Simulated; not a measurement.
# Ag2Yb2, r2SCAN +U: a self-consistent calculation at fixed positions

Program: an electronic-structure code (development build), plane waves with its own PAW datasets. The cell matches entry 2310067 of the Crystallography Open Database, at 0.968 times its volume per atom.

## Input

Lengths are in Å, energies in eV and positions fractional. Keys for the starting density, mixing and convergence are left out.

```yaml
crystal:
  lattice:
    - [3.63881336, 3.63881336, 0.0]
    - [0.0, 3.63881336, 3.63881336]
    - [3.63881336, 0.0, 3.63881336]
  atoms:
    - { symbol: Ag, position: [0.0, 0.0, 0.0] }
    - { symbol: Ag, position: [0.5, 0.5, 0.5] }
    - { symbol: Yb, position: [0.25, 0.25, 0.25] }
    - { symbol: Yb, position: [0.75, 0.75, 0.75] }
kpoints:
  mp_grid: { grid: [4, 4, 4], shift: [0.0, 0.0, 0.0] }
magnetization:
  spin_polarized: true
scf:
  occupations: { method: fermi_dirac, width: 0.0359 }
hamiltonian:
  pseudopotentials: { kind: paw }
  xc: r2scan
  hubbard:
    projectors: all-electron-ortho-atomic
    sites: [{ species: Yb, l: f, u_eff: 4.55 }]
basis:
  ecutwfc: 500
```

## Result

- Free energy: -42820.3037 eV per cell, -10705.0759 eV per atom (its zero depends on the PAW datasets)
- Energy extrapolated to zero smearing: -42820.2967 eV per cell
- Valence electrons: 86
- k-points at the start of the run: 8
- Spin: collinear, with every site's spin moment under 0.01 μB

Electrons near each atom are the smooth valence density's integral over a sphere (radii in Å: Ag 1.40, Yb 1.40). The spheres may overlap, only waves up to 11 Å⁻¹ are summed, and the values aren't ionic charges.

| Atom | Electrons |
|---|---|
| Ag 1 | 18.13 |
| Ag 2 | 18.13 |
| Yb 3 | 22.09 |
| Yb 4 | 22.09 |

Long-wave Fourier components of the smooth valence density, as its integral over the cell times exp(-iG·r), in electrons:

| h k l | d, Å | Re | Im |
|---|---|---|---|
| 1 1 0 | 3.639 | -7.86 | 0.00 |
| 0 1 1 | 3.639 | -7.86 | 0.00 |
| 1 0 1 | 3.639 | -7.86 | 0.00 |
| 0 1 -1 | 2.573 | 52.2 | 0.00 |
| 1 0 -1 | 2.573 | 52.2 | 0.00 |
| 1 2 1 | 2.573 | 52.2 | 0.00 |
| 1 -1 0 | 2.573 | 52.2 | 0.00 |
| 2 1 1 | 2.573 | 52.2 | 0.00 |
| 1 1 2 | 2.573 | 52.2 | 0.00 |
| 0 2 0 | 2.101 | -7.71 | 0.00 |
| 2 0 0 | 2.101 | -7.71 | 0.00 |
| 0 0 2 | 2.101 | -7.71 | 0.00 |
| 2 2 2 | 2.101 | -7.71 | 0.00 |
| 2 2 0 | 1.819 | 36.0 | 0.00 |

This state isn't known to be the ground state.
